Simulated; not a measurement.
# O4Na2Mn2, PBEsol: a self-consistent calculation at fixed positions

Program: an electronic-structure code (development build), plane waves with its own PAW datasets. The cell is strained, with displaced atoms. It was generated, and needn't be a real material.

## Input

Lengths are in Å, energies in eV and positions fractional. Keys for the starting density, mixing and convergence are left out.

```yaml
crystal:
  lattice:
    - [2.820917, 4.400086, -0.000286]
    - [2.84375, -1.481678, 0.0009]
    - [-0.569845, -1.467065, -5.206538]
  atoms:
    - { symbol: O, position: [0.245922, 0.558905, 0.212515] }
    - { symbol: O, position: [0.738281, 0.017094, 0.206252] }
    - { symbol: O, position: [0.276295, 0.000682, 0.794356] }
    - { symbol: O, position: [0.748594, 0.487282, 0.799913] }
    - { symbol: Na, position: [0.476155, 0.012838, 0.484666] }
    - { symbol: Na, position: [0.008615, 0.492153, 0.521195] }
    - { symbol: Mn, position: [0.996888, 0.994442, 0.008335] }
    - { symbol: Mn, position: [0.52263, 0.471551, 0.00712] }
kpoints:
  mp_grid: { grid: [4, 6, 4], shift: [0.5, 0.0, 0.0] }
magnetization:
  spin_polarized: false
scf:
  occupations: { method: fermi_dirac }
  lower_state_search: "off"
hamiltonian:
  pseudopotentials: { kind: paw }
  xc: pbesol
basis:
  ecutwfc: 420
```

## Result

- Free energy: -12932.8573 eV per cell, -1616.6072 eV per atom (its zero depends on the PAW datasets)
- Energy extrapolated to zero smearing: -12932.6610 eV per cell
- Valence electrons: 72
- k-points at the start of the run: 48
- Spin: not polarised

Electrons near each atom are the smooth valence density's integral over a sphere (radii in Å: O 0.95, Na 1.40, Mn 1.40). The spheres may overlap, only waves up to 11 Å⁻¹ are summed, and the values aren't ionic charges.

| Atom | Electrons |
|---|---|
| O 1 | 5.62 |
| O 2 | 5.65 |
| O 3 | 5.58 |
| O 4 | 5.63 |
| Na 5 | 8.60 |
| Na 6 | 8.53 |
| Mn 7 | 14.87 |
| Mn 8 | 15.13 |

Long-wave Fourier components of the smooth valence density, as the integral over the cell of the density times exp(-iG·r), in electrons:

| h k l | d, Å | Re | Im |
|---|---|---|---|
| 0 0 1 | 5.207 | 16.1 | -1.06 |
| 1 0 0 | 4.986 | -1.01 | 0.46 |
| 1 0 -1 | 4.266 | -0.20 | 2.89 |
| 0 1 0 | 3.188 | 0.49 | -1.62 |
| 1 0 1 | 3.174 | -0.22 | 4.35 |
| 1 1 0 | 2.821 | 8.09 | 0.31 |
| 0 1 1 | 2.794 | 1.57 | -2.16 |
| 0 1 -1 | 2.650 | -1.07 | 1.22 |
| 1 0 -2 | 2.640 | 0.54 | 3.83 |
| 0 0 2 | 2.603 | 17.1 | -1.71 |
| 1 1 -1 | 2.603 | 16.3 | 3.85 |
| 1 -1 0 | 2.569 | 2.75 | -4.17 |
| 2 0 -1 | 2.553 | 3.68 | -2.89 |
| 1 -1 -1 | 2.507 | 14.9 | -2.83 |

This state isn't known to be the ground state. Spin polarisation was switched off, and a magnetic state may lie much lower.
